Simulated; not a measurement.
# Al2Sb4S8Br2, PBE: a self-consistent calculation at fixed positions

Program: an electronic-structure code (development build), plane waves with its own PAW datasets. The cell is a known structure type with other elements put in, then strained and with its atoms displaced. It was generated, and needn't be a real material.

## Input

Lengths are in Å, energies in eV and positions fractional. Keys for the starting density, mixing and convergence are left out.

```yaml
crystal:
  lattice:
    - [0.014446, 3.758818, -0.026857]
    - [9.81341, -1.841722, 0.01029]
    - [-4.284949, 1.933664, -10.011759]
  atoms:
    - { symbol: Al, position: [0.38759, 0.089113, 0.435514] }
    - { symbol: Al, position: [0.687663, 0.918883, 0.573488] }
    - { symbol: Sb, position: [0.094119, 0.312088, 0.195401] }
    - { symbol: Sb, position: [0.910845, 0.681863, 0.770799] }
    - { symbol: Sb, position: [0.706798, 0.304567, 0.89577] }
    - { symbol: Sb, position: [0.34909, 0.674292, 0.123834] }
    - { symbol: S, position: [0.172074, 0.06828, 0.649498] }
    - { symbol: S, position: [0.862616, 0.928317, 0.344117] }
    - { symbol: S, position: [0.243945, 0.523347, 0.870063] }
    - { symbol: S, position: [0.740677, 0.493613, 0.131443] }
    - { symbol: S, position: [0.096976, 0.174027, 0.973158] }
    - { symbol: S, position: [0.876632, 0.801352, 0.040044] }
    - { symbol: S, position: [0.428353, 0.145333, 0.239188] }
    - { symbol: S, position: [0.516446, 0.827558, 0.756708] }
    - { symbol: Br, position: [0.822086, 0.336019, 0.542355] }
    - { symbol: Br, position: [0.068772, 0.642009, 0.454239] }
kpoints:
  mp_grid: { grid: [5, 2, 2], shift: [0.5, 0.0, 0.0] }
magnetization:
  spin_polarized: false
scf:
  occupations: { method: fermi_dirac }
  lower_state_search: "off"
hamiltonian:
  pseudopotentials: { kind: paw }
  xc: pbe
basis:
  ecutwfc: 420
```

## Result

- Free energy: -39801.1979 eV per cell, -2487.5749 eV per atom (its zero depends on the PAW datasets)
- Energy extrapolated to zero smearing: -39801.1966 eV per cell
- Valence electrons: 128
- k-points at the start of the run: 12
- Spin: not polarised

Electrons near each atom are the smooth valence density's integral over a sphere (radii in Å: Al 1.40, Sb 1.40, S 1.32, Br 1.40). The spheres may overlap, only waves up to 11 Å⁻¹ are summed, and the values aren't ionic charges.

| Atom | Electrons |
|---|---|
| Al 1 | 2.07 |
| Al 2 | 2.07 |
| Sb 3 | 13.12 |
| Sb 4 | 13.06 |
| Sb 5 | 12.95 |
| Sb 6 | 13.05 |
| S 7 | 5.45 |
| S 8 | 5.34 |
| S 9 | 5.26 |
| S 10 | 5.44 |
| S 11 | 5.49 |
| S 12 | 5.32 |
| S 13 | 5.30 |
| S 14 | 5.49 |
| Br 15 | 6.05 |
| Br 16 | 6.02 |

Long-wave Fourier components of the smooth valence density, as its integral over the cell times exp(-iG·r), in electrons:

| h k l | d, Å | Re | Im |
|---|---|---|---|
| 0 0 1 | 9.999 | 23.3 | -1.28 |
| 0 1 0 | 9.025 | -16.0 | -0.01 |
| 0 1 -1 | 8.593 | -5.84 | -3.37 |
| 0 1 1 | 5.678 | -22.6 | -2.37 |
| 0 1 -2 | 5.360 | -6.52 | -8.21 |
| 0 0 2 | 5.000 | -11.1 | -5.76 |
| 0 2 -1 | 4.901 | -19.0 | 1.28 |
| 0 2 0 | 4.513 | -28.4 | -5.36 |
| 0 2 -2 | 4.297 | 10.4 | 0.54 |
| 0 1 2 | 3.786 | 6.29 | -2.86 |
| 1 -1 1 | 3.672 | 19.0 | 2.29 |
| 1 0 0 | 3.672 | 15.2 | 2.23 |
| 0 1 -3 | 3.625 | -17.3 | -1.20 |
| 0 2 1 | 3.613 | -12.2 | -1.66 |

This state isn't known to be the ground state.
